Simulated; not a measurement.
# Rh3BTb, r2SCAN: a self-consistent calculation at fixed positions

Program: an electronic-structure code (development build), plane waves with its own PAW datasets. The cell matches entry 1511315 of the Crystallography Open Database, at 1.005 times its volume per atom.

## Input

Lengths are in Å, energies in eV and positions fractional. Keys for the starting density, mixing and convergence are left out.

```yaml
crystal:
  lattice:
    - [4.181499, 0.0, 0.0]
    - [0.0, 4.181499, 0.0]
    - [0.0, 0.0, 4.181499]
  atoms:
    - { symbol: Rh, position: [0.0, 0.5, 0.5] }
    - { symbol: Rh, position: [0.5, 0.0, 0.5] }
    - { symbol: Rh, position: [0.5, 0.5, 0.0] }
    - { symbol: B, position: [0.5, 0.5, 0.5] }
    - { symbol: Tb, position: [0.0, 0.0, 0.0] }
kpoints:
  mp_grid: { grid: [4, 4, 4], shift: [0.0, 0.0, 0.0] }
magnetization:
  spin_polarized: false
scf:
  occupations: { method: fermi_dirac, width: 0.0986 }
  lower_state_search: standard
hamiltonian:
  pseudopotentials: { kind: paw }
  xc: r2scan
basis:
  ecutwfc: 500
```

## Result

- Free energy: -29357.5640 eV per cell, -5871.5128 eV per atom (its zero depends on the PAW datasets)
- Energy extrapolated to zero smearing: -29357.5238 eV per cell
- Valence electrons: 73
- k-points at the start of the run: 36 (the crystal's symmetry wasn't imposed)
- Spin: not polarised

Electrons near each atom are the smooth valence density's integral over a sphere (radii in Å: Rh 1.40, B 1.15, Tb 1.40). The spheres may overlap, only waves up to 11 Å⁻¹ are summed, and the values aren't ionic charges.

| Atom | Electrons |
|---|---|
| Rh 1 | 16.51 |
| Rh 2 | 16.51 |
| Rh 3 | 16.51 |
| B 4 | 3.44 |
| Tb 5 | 16.90 |

Long-wave Fourier components of the smooth valence density, as its integral over the cell times exp(-iG·r), in electrons:

| h k l | d, Å | Re | Im |
|---|---|---|---|
| 0 0 1 | 4.181 | -0.99 | 0.00 |
| 0 1 0 | 4.181 | -0.99 | 0.00 |
| 1 0 0 | 4.181 | -0.99 | 0.00 |
| 0 1 1 | 2.957 | 2.11 | 0.00 |
| 0 1 -1 | 2.957 | 2.11 | 0.00 |
| 1 0 1 | 2.957 | 2.11 | 0.00 |
| 1 0 -1 | 2.957 | 2.11 | 0.00 |
| 1 1 0 | 2.957 | 2.11 | 0.00 |
| 1 -1 0 | 2.957 | 2.11 | 0.00 |
| 1 1 1 | 2.414 | 34.4 | 0.00 |
| 1 1 -1 | 2.414 | 34.4 | 0.00 |
| 1 -1 1 | 2.414 | 34.4 | 0.00 |
| 1 -1 -1 | 2.414 | 34.4 | 0.00 |
| 0 0 2 | 2.091 | 30.0 | 0.00 |

This state isn't known to be the ground state.
